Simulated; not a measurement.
# TmN2, PBE +U with spin-orbit coupling: a self-consistent calculation at fixed positions

Program: an electronic-structure code (development build), plane waves with its own PAW datasets. The cell is a known structure type with other elements put in, at an estimated volume. It was generated, and needn't be a real material.

## Input

Lengths are in Å, energies in eV and positions fractional. Keys for the starting density, mixing and convergence are left out.

```yaml
crystal:
  lattice:
    - [0.0, 2.707485, 2.707485]
    - [2.707485, 0.0, 2.707485]
    - [2.707485, 2.707485, 0.0]
  atoms:
    - { symbol: Tm, position: [0.0, 0.0, 0.0], spin: 2, spin_axis: [0.70711, 0.70711, 0.0] }
    - { symbol: "N", position: [0.25, 0.25, 0.25] }
    - { symbol: "N", position: [0.75, 0.75, 0.75] }
kpoints:
  mp_grid: { grid: [6, 6, 6], shift: [0.0, 0.0, 0.0] }
magnetization:
  noncollinear: true
  spin_orbit: true
scf:
  occupations: { method: fermi_dirac }
hamiltonian:
  pseudopotentials: { kind: paw_fr }
  xc: pbe
  hubbard:
    projectors: all-electron-ortho-atomic
    sites: [{ species: Tm, l: f, u_eff: 3.02 }]
basis:
  ecutwfc: 420
```

## Result

- Free energy: -13693.0152 eV per cell, -4564.3384 eV per atom (its zero depends on the PAW datasets)
- Energy extrapolated to zero smearing: -13692.9692 eV per cell
- Valence electrons: 33
- k-points at the start of the run: 46
- Spin: spinor wavefunctions
- Total spin moment of the cell: about (-0.2, -0.2, 0.0) μB

Electrons near each atom are the smooth valence density's integral over a sphere (radii in Å: Tm 1.40, N 1.02). The spheres may overlap, only waves up to 11 Å⁻¹ are summed, and the values aren't ionic charges. The spin moments are the program's own, under a smooth weight round each atom that overlaps its neighbours', so an atom can show some of a neighbour's spin and they needn't add up to the total.

| Atom | Electrons | Spin moment (x, y, z), μB |
|---|---|---|
| Tm 1 | 21.03 | 0.86, 0.86, 0.00 |
| N 2 | 4.60 | -0.50, -0.50, 0.00 |
| N 3 | 4.60 | -0.50, -0.50, 0.00 |

Eigenvalues of the Hubbard occupation matrices (spin and orbital together):

- Tm 1 4f: 0.04 0.15 0.98 0.98 0.99 0.99 0.99 0.99 1.00 1.00 1.00 1.00 1.00 1.00

Long-wave Fourier components of the smooth valence density, as its integral over the cell times exp(-iG·r), in electrons:

| h k l | d, Å | Re | Im |
|---|---|---|---|
| 0 0 1 | 3.126 | 16.0 | 0.00 |
| 0 1 0 | 3.126 | 16.0 | 0.00 |
| 1 0 0 | 3.126 | 16.0 | 0.00 |
| 1 1 1 | 3.126 | 16.0 | 0.00 |
| 0 1 1 | 2.708 | 8.53 | 0.00 |
| 1 0 1 | 2.708 | 8.53 | 0.00 |
| 1 1 0 | 2.708 | 8.52 | 0.00 |
| 0 1 -1 | 1.915 | 14.6 | 0.00 |
| 1 0 -1 | 1.915 | 14.6 | 0.00 |
| 1 1 2 | 1.915 | 14.6 | 0.00 |
| 1 2 1 | 1.915 | 14.6 | 0.00 |
| 1 -1 0 | 1.915 | 14.6 | 0.00 |
| 2 1 1 | 1.915 | 14.6 | 0.00 |
| 0 1 2 | 1.633 | 9.04 | 0.00 |

This state isn't known to be the ground state. An open f shell has many self-consistent states, and a run often ends in a higher one.
